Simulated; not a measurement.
# Cu2O2Cl, r2SCAN: a self-consistent calculation at fixed positions

Program: an electronic-structure code (development build), plane waves with its own PAW datasets. The cell is a known structure type with other elements put in, then strained and with its atoms displaced. It was generated, and needn't be a real material.

## Input

Lengths are in Å, energies in eV and positions fractional. Keys for the starting density, mixing and convergence are left out.

```yaml
crystal:
  lattice:
    - [-0.008526, 3.476791, -0.005614]
    - [3.463738, -0.008526, -0.007065]
    - [1.739351, 1.743466, -5.780903]
  atoms:
    - { symbol: Cu, position: [0.175291, 0.157513, 0.693826] }
    - { symbol: Cu, position: [0.84265, 0.866989, 0.2947] }
    - { symbol: O, position: [0.746796, 0.241818, 0.507133] }
    - { symbol: O, position: [0.245414, 0.742154, 0.500902] }
    - { symbol: Cl, position: [0.49898, 0.504308, 0.003467] }
kpoints:
  mp_grid: { grid: [5, 5, 3], shift: [0.0, 0.5, 0.0] }
magnetization:
  spin_polarized: true
scf:
  occupations: { method: methfessel_paxton, width: 0.1472 }
hamiltonian:
  pseudopotentials: { kind: paw }
  xc: r2scan
basis:
  ecutwfc: 500
```

## Result

- Free energy: -15478.6573 eV per cell, -3095.7315 eV per atom (its zero depends on the PAW datasets)
- Energy extrapolated to zero smearing: -15478.6568 eV per cell
- Valence electrons: 57
- k-points at the start of the run: 38
- Spin: collinear
- Total spin moment of the cell: about 3.0 μB

Electrons near each atom are the smooth valence density's integral over a sphere (radii in Å: Cu 1.40, O 0.95, Cl 1.28). The spheres may overlap, only waves up to 11 Å⁻¹ are summed, and the values aren't ionic charges. The spin moments are the program's own, from other spheres that don't overlap.

| Atom | Electrons | Spin moment, μB |
|---|---|---|
| Cu 1 | 18.38 | 0.64 |
| Cu 2 | 18.19 | 0.59 |
| O 3 | 5.52 | 0.84 |
| O 4 | 5.51 | 0.85 |
| Cl 5 | 6.18 | 0.06 |

Long-wave Fourier components of the smooth valence density, as its integral over the cell times exp(-iG·r), in electrons:

| h k l | d, Å | Re | Im |
|---|---|---|---|
| 0 0 1 | 5.774 | -16.1 | -0.25 |
| 1 0 1 | 3.332 | 15.7 | -0.36 |
| 1 0 0 | 3.326 | 11.1 | -0.86 |
| 0 1 1 | 3.321 | 13.0 | -0.50 |
| 0 1 0 | 3.314 | 14.3 | -1.30 |
| 0 0 2 | 2.887 | -10.9 | -2.22 |
| 1 0 2 | 2.584 | -27.1 | -0.30 |
| 0 1 2 | 2.580 | -28.9 | 0.30 |
| 1 0 -1 | 2.576 | -28.8 | 2.36 |
| 0 1 -1 | 2.570 | -28.0 | 2.86 |
| 1 -1 0 | 2.460 | 20.9 | 0.82 |
| 1 1 1 | 2.448 | 20.8 | -3.02 |
| 1 -1 -1 | 2.264 | -1.97 | 0.29 |
| 1 -1 1 | 2.263 | 4.31 | -0.60 |

This state isn't known to be the ground state.
